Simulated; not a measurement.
# Ga2S2Zr2, a composed functional: a self-consistent calculation at fixed positions

Program: an electronic-structure code (development build), plane waves with its own PAW datasets. The cell is a known structure type with other elements put in, at an estimated volume. It was generated, and needn't be a real material.

## Input

Lengths are in Å, energies in eV and positions fractional. Keys for the starting density, mixing and convergence are left out.

```yaml
crystal:
  lattice:
    - [3.629129, 0.0, 0.0]
    - [0.0, 3.629129, 0.0]
    - [0.0, 0.0, 8.249879]
  atoms:
    - { symbol: Ga, position: [0.0, 0.0, 0.0] }
    - { symbol: Ga, position: [0.5, 0.5, 0.0] }
    - { symbol: S, position: [0.0, 0.5, 0.622] }
    - { symbol: S, position: [0.5, 0.0, 0.378] }
    - { symbol: Zr, position: [0.0, 0.5, 0.271] }
    - { symbol: Zr, position: [0.5, 0.0, 0.729] }
kpoints:
  mp_grid: { grid: [5, 5, 3], shift: [0.5, 0.5, 0.0] }
magnetization:
  spin_polarized: false
scf:
  occupations: { method: cold, width: 0.0383 }
  lower_state_search: "off"
hamiltonian:
  pseudopotentials: { kind: paw }
  xc: { exchange: r2scan, correlation: pbesol }
basis:
  ecutwfc: 500
```

## Result

- Free energy: -17819.4562 eV per cell, -2969.9094 eV per atom (its zero depends on the PAW datasets)
- Energy extrapolated to zero smearing: -17819.4559 eV per cell
- Valence electrons: 62
- k-points at the start of the run: 12
- Spin: not polarised

Electrons near each atom are the smooth valence density's integral over a sphere (radii in Å: Ga 1.40, S 1.32, Zr 1.40). The spheres may overlap, only waves up to 11 Å⁻¹ are summed, and the values aren't ionic charges.

| Atom | Electrons |
|---|---|
| Ga 1 | 12.37 |
| Ga 2 | 12.37 |
| S 3 | 5.48 |
| S 4 | 5.48 |
| Zr 5 | 9.89 |
| Zr 6 | 9.89 |

Long-wave Fourier components of the smooth valence density, as its integral over the cell times exp(-iG·r), in electrons:

| h k l | d, Å | Re | Im |
|---|---|---|---|
| 0 0 1 | 8.250 | 14.0 | 0.00 |
| 0 0 2 | 4.125 | 6.10 | 0.00 |
| 0 1 1 | 3.322 | 0.00 | 8.65 |
| 0 1 -1 | 3.322 | 0.00 | -8.65 |
| 1 0 1 | 3.322 | 0.00 | -8.65 |
| 1 0 -1 | 3.322 | 0.00 | 8.65 |
| 0 0 3 | 2.750 | 24.0 | 0.00 |
| 0 1 2 | 2.725 | 0.00 | 1.79 |
| 0 1 -2 | 2.725 | 0.00 | -1.79 |
| 1 0 2 | 2.725 | 0.00 | -1.79 |
| 1 0 -2 | 2.725 | 0.00 | 1.79 |
| 1 1 0 | 2.566 | 3.19 | 0.00 |
| 1 -1 0 | 2.566 | 3.19 | 0.00 |
| 1 1 1 | 2.450 | 19.8 | 0.00 |

This state isn't known to be the ground state.
